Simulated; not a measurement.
# Zn12As, PBE: a self-consistent calculation at fixed positions

Program: an electronic-structure code (development build), plane waves with its own PAW datasets. The cell is a known structure type with other elements put in, then strained and with its atoms displaced. It was generated, and needn't be a real material.

## Input

Lengths are in Å, energies in eV and positions fractional. Keys for the starting density, mixing and convergence are left out.

```yaml
crystal:
  lattice:
    - [-0.013269, 0.005013, 5.168024]
    - [4.423828, -4.432261, 2.568337]
    - [4.461295, 4.456459, -2.591091]
  atoms:
    - { symbol: Zn, position: [0.492186, 0.988122, 0.502718] }
    - { symbol: Zn, position: [0.499332, 0.497938, 0.021222] }
    - { symbol: Zn, position: [0.971211, 0.982914, 0.48269] }
    - { symbol: Zn, position: [0.977743, 0.468495, 0.981226] }
    - { symbol: As, position: [0.029894, 0.962273, 0.030449] }
    - { symbol: Zn, position: [0.974604, 0.311452, 0.356573] }
    - { symbol: Zn, position: [0.420669, 0.619733, 0.38477] }
    - { symbol: Zn, position: [0.965611, 0.638161, 0.605317] }
    - { symbol: Zn, position: [0.584511, 0.382762, 0.621936] }
    - { symbol: Zn, position: [0.441961, 0.803077, 0.763608] }
    - { symbol: Zn, position: [0.280134, 0.226016, 0.80753] }
    - { symbol: Zn, position: [0.561971, 0.203678, 0.235357] }
    - { symbol: Zn, position: [0.701143, 0.822074, 0.214353] }
kpoints:
  mp_grid: { grid: [4, 3, 3], shift: [0.5, 0.5, 0.0] }
magnetization:
  spin_polarized: false
scf:
  occupations: { method: fermi_dirac }
  lower_state_search: "off"
hamiltonian:
  pseudopotentials: { kind: paw }
  xc: pbe
basis:
  ecutwfc: 420
```

## Result

- Free energy: -44681.1771 eV per cell, -3437.0136 eV per atom (its zero depends on the PAW datasets)
- Energy extrapolated to zero smearing: -44681.1049 eV per cell
- Valence electrons: 159
- k-points at the start of the run: 18
- Spin: not polarised

Electrons near each atom are the smooth valence density's integral over a sphere (radii in Å: Zn 1.40, As 1.40). The spheres may overlap, only waves up to 11 Å⁻¹ are summed, and the values aren't ionic charges.

| Atom | Electrons |
|---|---|
| Zn 1 | 11.49 |
| Zn 2 | 11.42 |
| Zn 3 | 11.69 |
| Zn 4 | 11.25 |
| As 5 | 13.64 |
| Zn 6 | 11.37 |
| Zn 7 | 11.50 |
| Zn 8 | 11.27 |
| Zn 9 | 11.39 |
| Zn 10 | 11.31 |
| Zn 11 | 11.28 |
| Zn 12 | 11.58 |
| Zn 13 | 11.41 |

Long-wave Fourier components of the smooth valence density, as its integral over the cell times exp(-iG·r), in electrons:

| h k l | d, Å | Re | Im |
|---|---|---|---|
| 0 0 1 | 6.303 | -10.1 | -5.64 |
| 0 1 0 | 6.269 | -0.85 | 0.07 |
| 1 0 -1 | 4.477 | -10.8 | -4.43 |
| 1 0 0 | 4.472 | -9.48 | 4.38 |
| 1 1 -1 | 4.465 | -6.68 | 7.16 |
| 1 1 0 | 4.457 | 3.15 | -3.27 |
| 0 1 -1 | 4.447 | -4.65 | 3.54 |
| 0 1 1 | 4.442 | -10.4 | -9.98 |
| 1 0 -2 | 3.160 | 9.49 | -3.87 |
| 1 1 -2 | 3.157 | 1.83 | 4.31 |
| 1 0 1 | 3.155 | 22.8 | -6.94 |
| 1 -1 -1 | 3.154 | -1.38 | -0.54 |
| 1 -1 0 | 3.153 | 9.61 | -0.29 |
| 0 0 2 | 3.151 | 13.7 | -0.64 |

This state isn't known to be the ground state.
